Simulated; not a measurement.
# FeF6Rb2K, ωPBEh: a self-consistent calculation at fixed positions

Program: an electronic-structure code (development build), plane waves with its own PAW datasets. The cell matches entry 1518173 of the Crystallography Open Database, at 1.034 times its volume per atom.

## Input

Lengths are in Å, energies in eV and positions fractional. Keys for the starting density, mixing and convergence are left out.

```yaml
crystal:
  lattice:
    - [0.0, 4.484959, 4.484959]
    - [4.484959, 0.0, 4.484959]
    - [4.484959, 4.484959, 0.0]
  atoms:
    - { symbol: Fe, position: [0.0, 0.0, 0.0] }
    - { symbol: F, position: [0.7843, 0.2157, 0.2157] }
    - { symbol: F, position: [0.2157, 0.7843, 0.2157] }
    - { symbol: F, position: [0.2157, 0.7843, 0.7843] }
    - { symbol: F, position: [0.7843, 0.2157, 0.7843] }
    - { symbol: F, position: [0.2157, 0.2157, 0.7843] }
    - { symbol: F, position: [0.7843, 0.7843, 0.2157] }
    - { symbol: Rb, position: [0.25, 0.25, 0.25] }
    - { symbol: Rb, position: [0.75, 0.75, 0.75] }
    - { symbol: K, position: [0.5, 0.5, 0.5] }
kpoints:
  mp_grid: { grid: [2, 2, 2], shift: [0, 0, 0] }
magnetization:
  spin_polarized: false
scf:
  occupations: { method: fermi_dirac }
hamiltonian:
  pseudopotentials: { kind: paw }
  xc: wpbeh
total_charge: -2
basis:
  ecutwfc: 420
```

## Result

The hybrid ran on the mesh above. Its free energy and density were then corrected to a 4×4×4 mesh, by adding the change that a PBE run showed between the two meshes.

- Free energy: -17403.1068 eV per cell, -1740.3107 eV per atom (its zero depends on the PAW datasets)
- Valence electrons: 87
- k-points at the start of the run: 3
- Spin: not polarised

Electrons near each atom are the smooth valence density's integral over a sphere (radii in Å: Fe 1.40, F 0.96, Rb 1.40, K 1.40). The spheres may overlap, only waves up to 11 Å⁻¹ are summed, and the values aren't ionic charges.

| Atom | Electrons |
|---|---|
| Fe 1 | 16.55 |
| F 2 | 6.77 |
| F 3 | 6.77 |
| F 4 | 6.77 |
| F 5 | 6.77 |
| F 6 | 6.77 |
| F 7 | 6.77 |
| Rb 8 | 7.49 |
| Rb 9 | 7.49 |
| K 10 | 7.97 |

Long-wave Fourier components of the smooth valence density, as its integral over the cell times exp(-iG·r), in electrons:

| h k l | d, Å | Re | Im |
|---|---|---|---|
| 0 0 1 | 5.179 | 15.3 | 0.00 |
| 0 1 0 | 5.179 | 15.3 | 0.00 |
| 1 0 0 | 5.179 | 15.3 | 0.00 |
| 1 1 1 | 5.179 | 15.3 | 0.00 |
| 0 1 1 | 4.485 | 22.0 | 0.00 |
| 1 0 1 | 4.485 | 22.0 | 0.00 |
| 1 1 0 | 4.485 | 22.0 | 0.00 |
| 1 2 1 | 3.171 | 16.5 | 0.00 |
| 2 1 1 | 3.171 | 16.5 | 0.00 |
| 0 1 -1 | 3.171 | 16.5 | 0.00 |
| 1 0 -1 | 3.171 | 16.5 | 0.00 |
| 1 1 2 | 3.171 | 16.5 | 0.00 |
| 1 -1 0 | 3.171 | 16.5 | 0.00 |
| 0 1 2 | 2.704 | 4.32 | 0.00 |

This state isn't known to be the ground state.
